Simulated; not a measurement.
# Cu4Tb2, PBE: a self-consistent calculation at fixed positions

Program: an electronic-structure code (development build), plane waves with its own PAW datasets. The cell is a known structure type with other elements put in, then strained and with its atoms displaced. It was generated, and needn't be a real material.

## Input

Lengths are in Å, energies in eV and positions fractional. Keys for the starting density, mixing and convergence are left out.

```yaml
crystal:
  lattice:
    - [-0.071065, 3.983471, 3.954264]
    - [3.680861, 0.062831, 3.820368]
    - [3.755081, 3.923795, -0.011389]
  atoms:
    - { symbol: Cu, position: [0.653304, 0.603051, 0.62282] }
    - { symbol: Cu, position: [0.131352, 0.641092, 0.65305] }
    - { symbol: Cu, position: [0.640697, 0.661431, 0.072386] }
    - { symbol: Cu, position: [0.626877, 0.13483, 0.55306] }
    - { symbol: Tb, position: [0.027133, 0.93325, 0.03737] }
    - { symbol: Tb, position: [0.192208, 0.245435, 0.275446] }
kpoints:
  mp_grid: { grid: [4, 4, 4], shift: [0.5, 0.0, 0.5] }
magnetization:
  spin_polarized: false
scf:
  occupations: { method: fermi_dirac }
  lower_state_search: "off"
hamiltonian:
  pseudopotentials: { kind: paw }
  xc: pbe
basis:
  ecutwfc: 420
```

## Result

- Free energy: -46378.4090 eV per cell, -7729.7348 eV per atom (its zero depends on the PAW datasets)
- Energy extrapolated to zero smearing: -46377.5980 eV per cell
- Valence electrons: 114
- k-points at the start of the run: 32
- Spin: not polarised

Electrons near each atom are the smooth valence density's integral over a sphere (radii in Å: Cu 1.40, Tb 1.40). The spheres may overlap, only waves up to 11 Å⁻¹ are summed, and the values aren't ionic charges.

| Atom | Electrons |
|---|---|
| Cu 1 | 18.43 |
| Cu 2 | 18.44 |
| Cu 3 | 18.45 |
| Cu 4 | 18.41 |
| Tb 5 | 16.93 |
| Tb 6 | 16.93 |

Long-wave Fourier components of the smooth valence density, as its integral over the cell times exp(-iG·r), in electrons:

| h k l | d, Å | Re | Im |
|---|---|---|---|
| 1 0 0 | 4.551 | -0.61 | 10.0 |
| 0 0 1 | 4.462 | -10.3 | 5.47 |
| 1 1 1 | 4.438 | -9.85 | -8.67 |
| 0 1 0 | 4.346 | -7.81 | 15.9 |
| 1 0 1 | 3.921 | 3.17 | -7.35 |
| 1 1 0 | 3.889 | -1.75 | -1.18 |
| 0 1 1 | 3.752 | -9.76 | 3.78 |
| 2 1 1 | 2.806 | 20.2 | 16.0 |
| 1 0 -1 | 2.753 | 19.9 | 1.10 |
| 0 1 -1 | 2.719 | 22.8 | 25.5 |
| 1 1 2 | 2.713 | 15.7 | -2.28 |
| 1 -1 0 | 2.708 | 18.2 | -6.50 |
| 1 2 1 | 2.650 | 18.9 | -7.33 |
| 2 1 0 | 2.385 | 26.6 | 18.1 |

This state isn't known to be the ground state.
